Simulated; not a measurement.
# Hg4S4Br4Cu4, PBE: a self-consistent calculation at fixed positions

Program: an electronic-structure code (development build), plane waves with its own PAW datasets. The cell is a slab in vacuum. It was generated, and needn't be a real material.

## Input

Lengths are in Å, energies in eV and positions fractional. Keys for the starting density, mixing and convergence are left out.

```yaml
crystal:
  lattice:
    - [10.434743, 0.0, 0.0]
    - [-0.004122, 9.328666, 0.0]
    - [0.0, 0.0, 19.45402602]
  atoms:
    - { symbol: Hg, position: [0.24682, 0.724302, 0.55395268] }
    - { symbol: Hg, position: [0.75397, 0.272227, 0.56165771] }
    - { symbol: S, position: [0.016077, 0.726303, 0.5497848] }
    - { symbol: S, position: [0.985056, 0.259168, 0.56200989] }
    - { symbol: S, position: [0.502596, 0.279388, 0.56064336] }
    - { symbol: S, position: [0.496056, 0.742077, 0.5490771] }
    - { symbol: Hg, position: [0.496433, 0.493992, 0.56307245] }
    - { symbol: Hg, position: [0.002844, 0.51325, 0.54599924] }
    - { symbol: Br, position: [0.277246, 0.038403, 0.44677177] }
    - { symbol: Br, position: [0.753, 0.953812, 0.45320334] }
    - { symbol: Br, position: [0.254281, 0.480658, 0.43692755] }
    - { symbol: Br, position: [0.75926, 0.537662, 0.44612432] }
    - { symbol: Cu, position: [0.086855, 0.315216, 0.44264206] }
    - { symbol: Cu, position: [0.910926, 0.698109, 0.44191695] }
    - { symbol: Cu, position: [0.595908, 0.702702, 0.44416057] }
    - { symbol: Cu, position: [0.423045, 0.28925, 0.45269182] }
kpoints:
  mp_grid: { grid: [2, 2, 1], shift: [0.0, 0.5, 0.0] }
magnetization:
  spin_polarized: false
scf:
  occupations: { method: fermi_dirac }
  lower_state_search: "off"
hamiltonian:
  pseudopotentials: { kind: paw }
  xc: pbe
efield:
  axis: 3
  dipole_correction: true
  amplitude: -0.298
basis:
  ecutwfc: 420
```

## Result

- Free energy: -96492.4000 eV per cell, -6030.7750 eV per atom (its zero depends on the PAW datasets)
- Energy extrapolated to zero smearing: -96492.3975 eV per cell
- Valence electrons: 208
- k-points at the start of the run: 2
- Spin: not polarised

Electrons near each atom are the smooth valence density's integral over a sphere (radii in Å: Hg 1.40, S 1.32, Br 1.40, Cu 1.40). The spheres may overlap, only waves up to 11 Å⁻¹ are summed, and the values aren't ionic charges.

| Atom | Electrons |
|---|---|
| Hg 1 | 18.52 |
| Hg 2 | 18.50 |
| S 3 | 5.87 |
| S 4 | 5.26 |
| S 5 | 5.79 |
| S 6 | 5.29 |
| Hg 7 | 19.06 |
| Hg 8 | 19.05 |
| Br 9 | 5.97 |
| Br 10 | 5.97 |
| Br 11 | 6.11 |
| Br 12 | 6.27 |
| Cu 13 | 18.14 |
| Cu 14 | 18.44 |
| Cu 15 | 18.33 |
| Cu 16 | 18.24 |

Long-wave Fourier components of the smooth valence density, as its integral over the cell times exp(-iG·r), in electrons:

| h k l | d, Å | Re | Im |
|---|---|---|---|
| 0 0 1 | 19.454 | -193 | 0.83 |
| 1 0 0 | 10.435 | -0.17 | 1.29 |
| 0 0 2 | 9.727 | 151 | -0.53 |
| 0 1 0 | 9.329 | -68.4 | 2.17 |
| 1 0 1 | 9.195 | -0.10 | -3.31 |
| 1 0 -1 | 9.195 | -0.09 | 1.46 |
| 0 1 1 | 8.412 | 66.1 | -9.28 |
| 0 1 -1 | 8.412 | 60.7 | 4.57 |
| 1 0 2 | 7.115 | 0.42 | 3.64 |
| 1 0 -2 | 7.115 | 1.11 | -3.79 |
| 1 -1 0 | 6.956 | -0.07 | -2.89 |
| 1 1 0 | 6.953 | -7.50 | 4.90 |
| 0 1 2 | 6.733 | -53.9 | 15.1 |
| 0 1 -2 | 6.733 | -45.3 | -9.59 |

This state isn't known to be the ground state.
